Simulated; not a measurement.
# LuH2, PBE: a self-consistent calculation at fixed positions

Program: an electronic-structure code (development build), plane waves with its own PAW datasets. The cell is a known structure type with other elements put in, at an estimated volume. It was generated, and needn't be a real material.

## Input

Lengths are in Å, energies in eV and positions fractional. Keys for the starting density, mixing and convergence are left out.

```yaml
crystal:
  lattice:
    - [0.0, 2.574864, 2.574864]
    - [2.574864, 0.0, 2.574864]
    - [2.574864, 2.574864, 0.0]
  atoms:
    - { symbol: Lu, position: [0.0, 0.0, 0.0] }
    - { symbol: H, position: [0.25, 0.25, 0.25] }
    - { symbol: H, position: [0.75, 0.75, 0.75] }
kpoints:
  mp_grid: { grid: [6, 6, 6], shift: [0.0, 0.0, 0.0] }
magnetization:
  spin_polarized: false
scf:
  occupations: { method: cold, width: 0.0498 }
  lower_state_search: "off"
hamiltonian:
  pseudopotentials: { kind: paw }
  xc: pbe
basis:
  ecutwfc: 420
```

## Result

- Free energy: -14766.0896 eV per cell, -4922.0299 eV per atom (its zero depends on the PAW datasets)
- Energy extrapolated to zero smearing: -14766.0893 eV per cell
- Valence electrons: 27
- k-points at the start of the run: 16
- Spin: not polarised

Electrons near each atom are the smooth valence density's integral over a sphere (radii in Å: Lu 1.40, H 0.66). The spheres may overlap, only waves up to 11 Å⁻¹ are summed, and the values aren't ionic charges.

| Atom | Electrons |
|---|---|
| Lu 1 | 22.84 |
| H 2 | 0.68 |
| H 3 | 0.68 |

Long-wave Fourier components of the smooth valence density, as its integral over the cell times exp(-iG·r), in electrons:

| h k l | d, Å | Re | Im |
|---|---|---|---|
| 0 1 0 | 2.973 | 17.0 | 0.00 |
| 1 0 0 | 2.973 | 17.0 | 0.00 |
| 1 1 1 | 2.973 | 17.0 | 0.00 |
| 0 0 1 | 2.973 | 17.0 | 0.00 |
| 0 1 1 | 2.575 | 14.3 | 0.00 |
| 1 0 1 | 2.575 | 14.3 | 0.00 |
| 1 1 0 | 2.575 | 14.3 | 0.00 |
| 1 -1 0 | 1.821 | 12.2 | 0.00 |
| 0 1 -1 | 1.821 | 12.2 | 0.00 |
| 1 0 -1 | 1.821 | 12.2 | 0.00 |
| 1 2 1 | 1.821 | 12.2 | 0.00 |
| 2 1 1 | 1.821 | 12.2 | 0.00 |
| 1 1 2 | 1.821 | 12.2 | 0.00 |
| 0 2 1 | 1.553 | 9.07 | 0.00 |

This state isn't known to be the ground state.
